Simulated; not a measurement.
# VF6Cs2Tl, r2SCAN: a self-consistent calculation at fixed positions

Program: an electronic-structure code (development build), plane waves with its own PAW datasets. The cell is a slab in vacuum. It was generated, and needn't be a real material.

## Input

Lengths are in Å, energies in eV and positions fractional. Keys for the starting density, mixing and convergence are left out.

```yaml
crystal:
  lattice:
    - [6.613048, 0.0, 0.0]
    - [-0.022037, -9.173312, 0.0]
    - [0.0, 0.0, 15.261587]
  atoms:
    - { symbol: V, position: [0.070051, 0.097136, 0.037985] }
    - { symbol: F, position: [0.323987, 0.115777, 0.140202] }
    - { symbol: F, position: [0.093647, 0.30676, 0.043472] }
    - { symbol: F, position: [0.381727, 0.586459, 0.171752] }
    - { symbol: F, position: [0.090263, 0.884063, 0.043014] }
    - { symbol: F, position: [0.831151, 0.597847, 0.165472] }
    - { symbol: F, position: [0.932701, 0.108041, 0.139788] }
    - { symbol: Cs, position: [0.565919, 0.353439, 0.049023] }
    - { symbol: Cs, position: [0.585144, 0.866588, 0.034891] }
    - { symbol: Tl, position: [0.13351, 0.60243, 0.037348] }
kpoints:
  mp_grid: { grid: [3, 2, 1], shift: [0.5, 0.5, 0.0] }
magnetization:
  spin_polarized: true
scf:
  occupations: { method: fermi_dirac }
hamiltonian:
  pseudopotentials: { kind: paw }
  xc: r2scan
basis:
  ecutwfc: 500
```

## Result

- Free energy: -30608.9434 eV per cell, -3060.8943 eV per atom (its zero depends on the PAW datasets)
- Energy extrapolated to zero smearing: -30608.8896 eV per cell
- Valence electrons: 86
- k-points at the start of the run: 3
- Spin: collinear
- Total spin moment of the cell: about 2.0 μB

Electrons near each atom are the smooth valence density's integral over a sphere (radii in Å: V 1.40, F 0.96, Cs 1.40, Tl 1.40). The spheres may overlap, only waves up to 11 Å⁻¹ are summed, and the values aren't ionic charges. The spin moments are the program's own, from other spheres that don't overlap.

| Atom | Electrons | Spin moment, μB |
|---|---|---|
| V 1 | 12.43 | 1.53 |
| F 2 | 6.62 | -0.04 |
| F 3 | 6.71 | 0.01 |
| F 4 | 6.59 | -0.08 |
| F 5 | 6.71 | 0.01 |
| F 6 | 6.57 | -0.14 |
| F 7 | 6.69 | -0.01 |
| Cs 8 | 6.66 | 0.00 |
| Cs 9 | 6.65 | 0.00 |
| Tl 10 | 11.09 | 0.00 |

Long-wave Fourier components of the smooth valence density, as its integral over the cell times exp(-iG·r), in electrons:

| h k l | d, Å | Re | Im |
|---|---|---|---|
| 0 0 1 | 15.262 | 69.7 | -37.7 |
| 0 1 0 | 9.173 | 2.14 | -3.24 |
| 0 1 1 | 7.862 | 3.07 | -2.23 |
| 0 1 -1 | 7.862 | 5.69 | -5.24 |
| 0 0 2 | 7.631 | 34.6 | -50.5 |
| 1 0 0 | 6.613 | 18.4 | -16.4 |
| 1 0 1 | 6.068 | 12.9 | -19.9 |
| 1 0 -1 | 6.068 | 22.8 | -10.3 |
| 0 1 2 | 5.866 | 3.15 | -5.30 |
| 0 1 -2 | 5.866 | 11.6 | -1.78 |
| 1 -1 0 | 5.370 | 11.3 | 3.07 |
| 1 1 0 | 5.358 | 5.77 | -6.40 |
| 0 0 3 | 5.087 | 8.14 | -36.9 |
| 1 -1 1 | 5.066 | 7.86 | -4.04 |

This state isn't known to be the ground state.
